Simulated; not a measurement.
# Sr3HoSn2S8, a composed functional: a self-consistent calculation at fixed positions

Program: an electronic-structure code (development build), plane waves with its own PAW datasets. The cell is a crystal's, with a point defect. It was generated, and needn't be a real material.

## Input

Lengths are in Å, energies in eV and positions fractional. Keys for the starting density, mixing and convergence are left out.

```yaml
crystal:
  lattice:
    - [-9.832121, -0.036408, -0.067477]
    - [0.00568, -5.245207, 3.691984]
    - [0.043307, 5.159921, 3.570575]
  atoms:
    - { symbol: Sr, position: [0.998956, 0.249536, 0.244761] }
    - { symbol: Ho, position: [0.482225, 0.242905, 0.25331] }
    - { symbol: Sr, position: [0.726595, 0.482465, 0.85592] }
    - { symbol: Sr, position: [0.247698, 0.871084, 0.49216] }
    - { symbol: Sn, position: [0.743524, 0.910744, 0.461816] }
    - { symbol: Sn, position: [0.234977, 0.460154, 0.883843] }
    - { symbol: S, position: [0.962307, 0.090302, 0.669472] }
    - { symbol: S, position: [0.05899, 0.660433, 0.056106] }
    - { symbol: S, position: [0.563694, 0.133669, 0.667] }
    - { symbol: S, position: [0.450335, 0.658532, 0.115405] }
    - { symbol: S, position: [0.727639, 0.544276, 0.444216] }
    - { symbol: S, position: [0.249079, 0.388984, 0.50681] }
    - { symbol: S, position: [0.771195, 0.983536, 0.074553] }
    - { symbol: S, position: [0.252691, 0.06324, 0.956478] }
kpoints:
  mp_grid: { grid: [2, 3, 3], shift: [0.5, 0.0, 0.0] }
magnetization:
  spin_polarized: false
scf:
  occupations: { method: fermi_dirac }
  lower_state_search: standard
hamiltonian:
  pseudopotentials: { kind: paw }
  xc: { exchange: r2scan, correlation: pbe }
total_charge: 1
basis:
  ecutwfc: 500
```

## Result

- Free energy: -41341.8715 eV per cell, -2952.9908 eV per atom (its zero depends on the PAW datasets)
- Energy extrapolated to zero smearing: -41341.6547 eV per cell
- Valence electrons: 126
- k-points at the start of the run: 9
- Spin: not polarised

Electrons near each atom are the smooth valence density's integral over a sphere (radii in Å: Sr 1.40, Ho 1.40, Sn 1.40, S 1.32). The spheres may overlap, only waves up to 11 Å⁻¹ are summed, and the values aren't ionic charges.

| Atom | Electrons |
|---|---|
| Sr 1 | 7.99 |
| Ho 2 | 18.59 |
| Sr 3 | 8.04 |
| Sr 4 | 7.98 |
| Sn 5 | 12.22 |
| Sn 6 | 12.37 |
| S 7 | 5.25 |
| S 8 | 5.42 |
| S 9 | 5.41 |
| S 10 | 5.26 |
| S 11 | 5.44 |
| S 12 | 5.52 |
| S 13 | 5.25 |
| S 14 | 5.30 |

Long-wave Fourier components of the smooth valence density, as its integral over the cell times exp(-iG·r), in electrons:

| h k l | d, Å | Re | Im |
|---|---|---|---|
| 1 0 0 | 9.831 | -11.0 | -2.51 |
| 0 1 0 | 6.021 | 0.23 | -19.0 |
| 0 0 1 | 5.889 | -2.51 | -13.7 |
| 0 1 -1 | 5.201 | -8.24 | 3.68 |
| 1 -1 0 | 5.150 | 7.73 | 0.94 |
| 1 1 0 | 5.118 | -5.23 | 21.5 |
| 1 0 -1 | 5.087 | -0.36 | -23.2 |
| 1 0 1 | 5.018 | 5.93 | 0.04 |
| 2 0 0 | 4.916 | -15.1 | -2.83 |
| 1 1 -1 | 4.612 | -7.39 | -2.29 |
| 1 -1 1 | 4.583 | -10.1 | -1.22 |
| 2 -1 0 | 3.821 | 1.09 | 28.4 |
| 2 0 -1 | 3.803 | -0.62 | 25.2 |
| 2 1 0 | 3.795 | 6.77 | -18.7 |

This state isn't known to be the ground state.
